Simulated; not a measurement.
# NC2H7, a composed functional: a self-consistent calculation at fixed positions

Program: an electronic-structure code (development build), plane waves with its own PAW datasets. The system is an isolated atom, molecule or cluster in a periodic box.

## Input

Lengths are in Å, energies in eV and positions fractional. Keys for the starting density, mixing and convergence are left out.

```yaml
crystal:
  lattice:
    - [9.841007, 0.0, 0.0]
    - [0.0, 9.961756, 0.0]
    - [0.0, 0.0, 10.435287]
  atoms:
    - { symbol: "N", position: [0.566045801, 0.61305295, 0.602563821] }
    - { symbol: C, position: [0.435800992, 0.545485001, 0.550823772] }
    - { symbol: C, position: [0.479340103, 0.448209628, 0.445455783] }
    - { symbol: H, position: [0.61698011, 0.53016101, 0.646915021] }
    - { symbol: H, position: [0.62559288, 0.630131156, 0.520583437] }
    - { symbol: H, position: [0.377320111, 0.494194651, 0.625914149] }
    - { symbol: H, position: [0.382459857, 0.623384761, 0.504070327] }
    - { symbol: H, position: [0.558524164, 0.38756996, 0.480923324] }
    - { symbol: H, position: [0.37440712, 0.369868844, 0.438302037] }
    - { symbol: H, position: [0.490837834, 0.480669369, 0.353084979] }
kpoints:
  mp_grid: { grid: [1, 1, 1], shift: [0.0, 0.0, 0.0] }
magnetization:
  spin_polarized: false
scf:
  occupations: { method: cold, width: 0.0237 }
  lower_state_search: "off"
hamiltonian:
  pseudopotentials: { kind: paw }
  xc: { exchange: { b88: 0.74, rpbe: 0.26 }, correlation: lda }
basis:
  ecutwfc: 420
```

## Result

- Free energy: -1022.7741 eV per cell, -102.2774 eV per atom (its zero depends on the PAW datasets)
- Energy extrapolated to zero smearing: -1022.7741 eV per cell
- Valence electrons: 20
- k-points at the start of the run: 1
- Spin: not polarised

Electrons near each atom are the smooth valence density's integral over a sphere (radii in Å: N 1.02, C 1.06, H 0.66). The spheres may overlap, only waves up to 11 Å⁻¹ are summed, and the values aren't ionic charges.

| Atom | Electrons |
|---|---|
| N 1 | 5.29 |
| C 2 | 4.62 |
| C 3 | 4.57 |
| H 4 | 0.89 |
| H 5 | 0.92 |
| H 6 | 0.88 |
| H 7 | 0.95 |
| H 8 | 0.94 |
| H 9 | 0.70 |
| H 10 | 0.97 |

Long-wave Fourier components of the smooth valence density, as its integral over the cell times exp(-iG·r), in electrons:

| h k l | d, Å | Re | Im |
|---|---|---|---|
| 0 0 1 | 10.435 | -16.7 | 3.26 |
| 0 1 0 | 9.962 | -16.4 | 3.17 |
| 1 0 0 | 9.841 | -17.0 | -0.44 |
| 0 1 1 | 7.206 | 10.3 | -4.86 |
| 0 1 -1 | 7.206 | 17.0 | 0.04 |
| 1 0 1 | 7.160 | 13.0 | -1.83 |
| 1 0 -1 | 7.160 | 15.4 | 3.22 |
| 1 1 0 | 7.001 | 12.5 | -1.85 |
| 1 -1 0 | 7.001 | 15.5 | 3.28 |
| 1 1 1 | 5.814 | -6.92 | 2.29 |
| 1 1 -1 | 5.814 | -14.3 | -0.17 |
| 1 -1 1 | 5.814 | -14.9 | -0.36 |
| 1 -1 -1 | 5.814 | -10.6 | -5.18 |
| 0 0 2 | 5.218 | 9.06 | -4.43 |

This state isn't known to be the ground state.
